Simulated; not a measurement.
# Rb2Cl6V2Br, a composed functional: a self-consistent calculation at fixed positions

Program: an electronic-structure code (development build), plane waves with its own PAW datasets. The cell is a crystal's, with a point defect. It was generated, and needn't be a real material.

## Input

Lengths are in Å, energies in eV and positions fractional. Keys for the starting density, mixing and convergence are left out.

```yaml
crystal:
  lattice:
    - [7.574823, -0.021168, 0.015638]
    - [-3.805743, 6.340803, -0.159845]
    - [0.013273, -0.149005, 6.340742]
  atoms:
    - { symbol: Rb, position: [0.351168, 0.65277, 0.75596] }
    - { symbol: Rb, position: [0.663386, 0.32541, 0.243965] }
    - { symbol: Cl, position: [0.157306, 0.349791, 0.251268] }
    - { symbol: Cl, position: [0.831816, 0.162536, 0.749295] }
    - { symbol: Cl, position: [0.664377, 0.834543, 0.246678] }
    - { symbol: Cl, position: [0.842767, 0.678666, 0.754962] }
    - { symbol: Cl, position: [0.182302, 0.843785, 0.247609] }
    - { symbol: Cl, position: [0.329504, 0.15978, 0.754278] }
    - { symbol: V, position: [0.990723, 0.995661, 0.003123] }
    - { symbol: V, position: [0.98667, 0.991161, 0.493723] }
    - { symbol: Br, position: [0.121925, 0.551072, 0.328057] }
kpoints:
  mp_grid: { grid: [3, 3, 3], shift: [0.0, 0.0, 0.5] }
magnetization:
  spin_polarized: false
scf:
  occupations: { method: fermi_dirac }
  lower_state_search: "off"
hamiltonian:
  pseudopotentials: { kind: paw }
  xc: { exchange: b88, correlation: lda }
basis:
  ecutwfc: 420
```

## Result

- Free energy: -21973.9283 eV per cell, -1997.6298 eV per atom (its zero depends on the PAW datasets)
- Energy extrapolated to zero smearing: -21973.6773 eV per cell
- Valence electrons: 93
- k-points at the start of the run: 14
- Spin: not polarised

Electrons near each atom are the smooth valence density's integral over a sphere (radii in Å: Rb 1.40, Cl 1.28, V 1.40, Br 1.40). The spheres may overlap, only waves up to 11 Å⁻¹ are summed, and the values aren't ionic charges.

| Atom | Electrons |
|---|---|
| Rb 1 | 7.46 |
| Rb 2 | 7.46 |
| Cl 3 | 7.05 |
| Cl 4 | 6.24 |
| Cl 5 | 6.25 |
| Cl 6 | 6.26 |
| Cl 7 | 6.52 |
| Cl 8 | 6.22 |
| V 9 | 11.79 |
| V 10 | 11.76 |
| Br 11 | 7.61 |

Long-wave Fourier components of the smooth valence density, as its integral over the cell times exp(-iG·r), in electrons:

| h k l | d, Å | Re | Im |
|---|---|---|---|
| 1 -1 0 | 6.515 | 16.9 | 4.33 |
| 1 0 0 | 6.483 | 25.2 | -2.11 |
| 0 0 1 | 6.335 | -1.62 | -5.40 |
| 0 1 0 | 6.325 | 17.0 | 2.79 |
| 1 -1 1 | 4.606 | 2.41 | 4.23 |
| 0 1 -1 | 4.586 | 2.09 | -4.01 |
| 1 0 -1 | 4.579 | -0.26 | 4.73 |
| 1 0 1 | 4.484 | -3.43 | -2.02 |
| 1 -1 -1 | 4.480 | 1.58 | -6.53 |
| 0 1 1 | 4.373 | 1.87 | 2.38 |
| 2 -1 0 | 3.787 | 18.6 | 5.12 |
| 1 -2 0 | 3.693 | 24.3 | -4.25 |
| 1 1 0 | 3.675 | 18.3 | 5.57 |
| 2 -2 0 | 3.257 | 1.26 | -0.90 |

This state isn't known to be the ground state.
